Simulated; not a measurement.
# CuKBr2O2, RPBE +U: a self-consistent calculation at fixed positions

Program: an electronic-structure code (development build), plane waves with its own PAW datasets. The cell is a known structure type with other elements put in, at an estimated volume. It was generated, and needn't be a real material.

## Input

Lengths are in Å, energies in eV and positions fractional. Keys for the starting density, mixing and convergence are left out.

```yaml
crystal:
  lattice:
    - [0.0, 4.56602686, 0.0]
    - [4.56602686, 0.0, 0.0]
    - [2.28301293, 2.28301293, -5.74631385]
  atoms:
    - { symbol: Cu, position: [0.0, 0.0, 0.0] }
    - { symbol: K, position: [0.581, 0.581, 0.838] }
    - { symbol: Br, position: [0.266, 0.766, 0.468] }
    - { symbol: Br, position: [0.766, 0.266, 0.468] }
    - { symbol: O, position: [0.833, 0.833, 0.334] }
    - { symbol: O, position: [0.159, 0.159, 0.682] }
kpoints:
  mp_grid: { grid: [4, 4, 3], shift: [0.0, 0.0, 0.5] }
magnetization:
  spin_polarized: false
scf:
  occupations: { method: fermi_dirac, width: 0.0424 }
  lower_state_search: "off"
hamiltonian:
  pseudopotentials: { kind: paw }
  xc: rpbe
  hubbard: { projectors: atomic, sites: [{ species: Cu, l: d, u_eff: 6.68 }] }
basis:
  ecutwfc: 420
```

## Result

- Free energy: -14882.7828 eV per cell, -2480.4638 eV per atom (its zero depends on the PAW datasets)
- Energy extrapolated to zero smearing: -14882.7594 eV per cell
- Valence electrons: 54
- k-points at the start of the run: 17
- Spin: not polarised

Electrons near each atom are the smooth valence density's integral over a sphere (radii in Å: Cu 1.40, K 1.40, Br 1.40, O 0.95). The spheres may overlap, only waves up to 11 Å⁻¹ are summed, and the values aren't ionic charges.

| Atom | Electrons |
|---|---|
| Cu 1 | 18.86 |
| K 2 | 7.85 |
| Br 3 | 5.91 |
| Br 4 | 5.91 |
| O 5 | 5.41 |
| O 6 | 5.45 |

Eigenvalues of the Hubbard occupation matrices (for one spin):

- Cu 1 3d: 0.95 0.98 0.98 1.00 1.00

Long-wave Fourier components of the smooth valence density, as its integral over the cell times exp(-iG·r), in electrons:

| h k l | d, Å | Re | Im |
|---|---|---|---|
| 0 0 1 | 5.746 | 5.41 | 4.38 |
| 0 1 0 | 4.243 | 16.2 | 3.15 |
| 0 1 1 | 4.243 | 16.2 | -3.15 |
| 1 0 0 | 4.243 | 16.2 | 3.15 |
| 1 0 1 | 4.243 | 16.2 | -3.15 |
| 1 -1 0 | 3.229 | 23.2 | 0.00 |
| 1 1 1 | 3.229 | 23.2 | 0.00 |
| 0 1 2 | 2.935 | 5.67 | -4.30 |
| 0 1 -1 | 2.935 | 5.67 | 4.30 |
| 1 0 2 | 2.935 | 5.67 | -4.30 |
| 1 0 -1 | 2.935 | 5.67 | 4.30 |
| 0 0 2 | 2.873 | 11.7 | 6.78 |
| 1 -1 1 | 2.815 | 17.7 | 5.28 |
| 1 -1 -1 | 2.815 | 17.7 | -5.28 |

This state isn't known to be the ground state.
